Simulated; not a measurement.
# Cr6Os2, PBE: a self-consistent calculation at fixed positions

Program: an electronic-structure code (development build), plane waves with its own PAW datasets. The cell matches entry 1525450 of the Crystallography Open Database, at 1.022 times its volume per atom.

## Input

Lengths are in Å, energies in eV and positions fractional. Keys for the starting density, mixing and convergence are left out.

```yaml
crystal:
  lattice:
    - [4.710525, 0.0, 0.0]
    - [0.0, 4.710525, 0.0]
    - [0.0, 0.0, 4.710525]
  atoms:
    - { symbol: Cr, position: [0.25, 0.0, 0.5] }
    - { symbol: Cr, position: [0.5, 0.75, 0.0] }
    - { symbol: Cr, position: [0.75, 0.0, 0.5] }
    - { symbol: Cr, position: [0.5, 0.25, 0.0] }
    - { symbol: Cr, position: [0.0, 0.5, 0.75] }
    - { symbol: Cr, position: [0.0, 0.5, 0.25] }
    - { symbol: Os, position: [0.0, 0.0, 0.0] }
    - { symbol: Os, position: [0.5, 0.5, 0.5] }
kpoints:
  mp_grid: { grid: [4, 4, 4], shift: [0.0, 0.0, 0.0] }
magnetization:
  spin_polarized: false
scf:
  occupations: { method: gaussian, width: 0.2955 }
  lower_state_search: "off"
hamiltonian:
  pseudopotentials: { kind: paw }
  xc: pbe
basis:
  ecutwfc: 420
```

## Result

- Free energy: -43035.3665 eV per cell, -5379.4208 eV per atom (its zero depends on the PAW datasets)
- Energy extrapolated to zero smearing: -43035.1024 eV per cell
- Valence electrons: 116
- k-points at the start of the run: 10
- Spin: not polarised

Electrons near each atom are the smooth valence density's integral over a sphere (radii in Å: Cr 1.40, Os 1.40). The spheres may overlap, only waves up to 11 Å⁻¹ are summed, and the values aren't ionic charges.

| Atom | Electrons |
|---|---|
| Cr 1 | 13.80 |
| Cr 2 | 13.80 |
| Cr 3 | 13.80 |
| Cr 4 | 13.80 |
| Cr 5 | 13.80 |
| Cr 6 | 13.80 |
| Os 7 | 15.08 |
| Os 8 | 15.08 |

Long-wave Fourier components of the smooth valence density, as its integral over the cell times exp(-iG·r), in electrons:

| h k l | d, Å | Re | Im |
|---|---|---|---|
| 0 1 1 | 3.331 | -0.05 | 0.00 |
| 0 1 -1 | 3.331 | -0.05 | 0.00 |
| 1 0 1 | 3.331 | -0.05 | 0.00 |
| 1 0 -1 | 3.331 | -0.05 | 0.00 |
| 1 1 0 | 3.331 | -0.05 | 0.00 |
| 1 -1 0 | 3.331 | -0.05 | 0.00 |
| 0 0 2 | 2.355 | 28.9 | 0.00 |
| 0 2 0 | 2.355 | 28.9 | 0.00 |
| 2 0 0 | 2.355 | 28.9 | 0.00 |
| 0 1 2 | 2.107 | 27.6 | 0.00 |
| 0 1 -2 | 2.107 | 27.6 | 0.00 |
| 0 2 1 | 2.107 | -27.6 | 0.00 |
| 0 2 -1 | 2.107 | -27.6 | 0.00 |
| 1 0 2 | 2.107 | -27.6 | 0.00 |

This state isn't known to be the ground state.
